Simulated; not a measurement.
# SmSn3, a composed functional: a self-consistent calculation at fixed positions

Program: an electronic-structure code (development build), plane waves with its own PAW datasets. The cell matches entry 1541118 of the Crystallography Open Database, at 0.985 times its volume per atom.

## Input

Lengths are in Å, energies in eV and positions fractional. Keys for the starting density, mixing and convergence are left out.

```yaml
crystal:
  lattice:
    - [4.65411648, 0.0, 0.0]
    - [0.0, 4.65411648, 0.0]
    - [0.0, 0.0, 4.65411648]
  atoms:
    - { symbol: Sm, position: [0.0, 0.0, 0.0] }
    - { symbol: Sn, position: [0.0, 0.5, 0.5] }
    - { symbol: Sn, position: [0.5, 0.0, 0.5] }
    - { symbol: Sn, position: [0.5, 0.5, 0.0] }
kpoints:
  mp_grid: { grid: [4, 4, 4], shift: [0.5, 0.5, 0.5] }
magnetization:
  spin_polarized: false
scf:
  occupations: { method: fermi_dirac, width: 0.0479 }
  lower_state_search: "off"
hamiltonian:
  pseudopotentials: { kind: paw }
  xc: { exchange: { slater: 0.3, b88: 0.7 }, correlation: vwn5 }
basis:
  ecutwfc: 420
```

## Result

- Free energy: -26358.6446 eV per cell, -6589.6611 eV per atom (its zero depends on the PAW datasets)
- Energy extrapolated to zero smearing: -26358.5624 eV per cell
- Valence electrons: 58
- k-points at the start of the run: 4
- Spin: not polarised

Electrons near each atom are the smooth valence density's integral over a sphere (radii in Å: Sm 1.40, Sn 1.40). The spheres may overlap, only waves up to 11 Å⁻¹ are summed, and the values aren't ionic charges.

| Atom | Electrons |
|---|---|
| Sm 1 | 13.80 |
| Sn 2 | 12.30 |
| Sn 3 | 12.30 |
| Sn 4 | 12.30 |

Long-wave Fourier components of the smooth valence density, as its integral over the cell times exp(-iG·r), in electrons:

| h k l | d, Å | Re | Im |
|---|---|---|---|
| 0 0 1 | 4.654 | 1.13 | 0.00 |
| 0 1 0 | 4.654 | 1.13 | 0.00 |
| 1 0 0 | 4.654 | 1.13 | 0.00 |
| 0 1 1 | 3.291 | 0.57 | 0.00 |
| 0 1 -1 | 3.291 | 0.57 | 0.00 |
| 1 0 1 | 3.291 | 0.57 | 0.00 |
| 1 0 -1 | 3.291 | 0.57 | 0.00 |
| 1 1 0 | 3.291 | 0.57 | 0.00 |
| 1 -1 0 | 3.291 | 0.57 | 0.00 |
| 1 1 1 | 2.687 | 29.8 | 0.00 |
| 1 1 -1 | 2.687 | 29.8 | 0.00 |
| 1 -1 1 | 2.687 | 29.8 | 0.00 |
| 1 -1 -1 | 2.687 | 29.8 | 0.00 |
| 0 0 2 | 2.327 | 25.3 | 0.00 |

A later search on this cell and these settings reached a state 3.8 meV per atom lower, so the state above isn't the ground state.
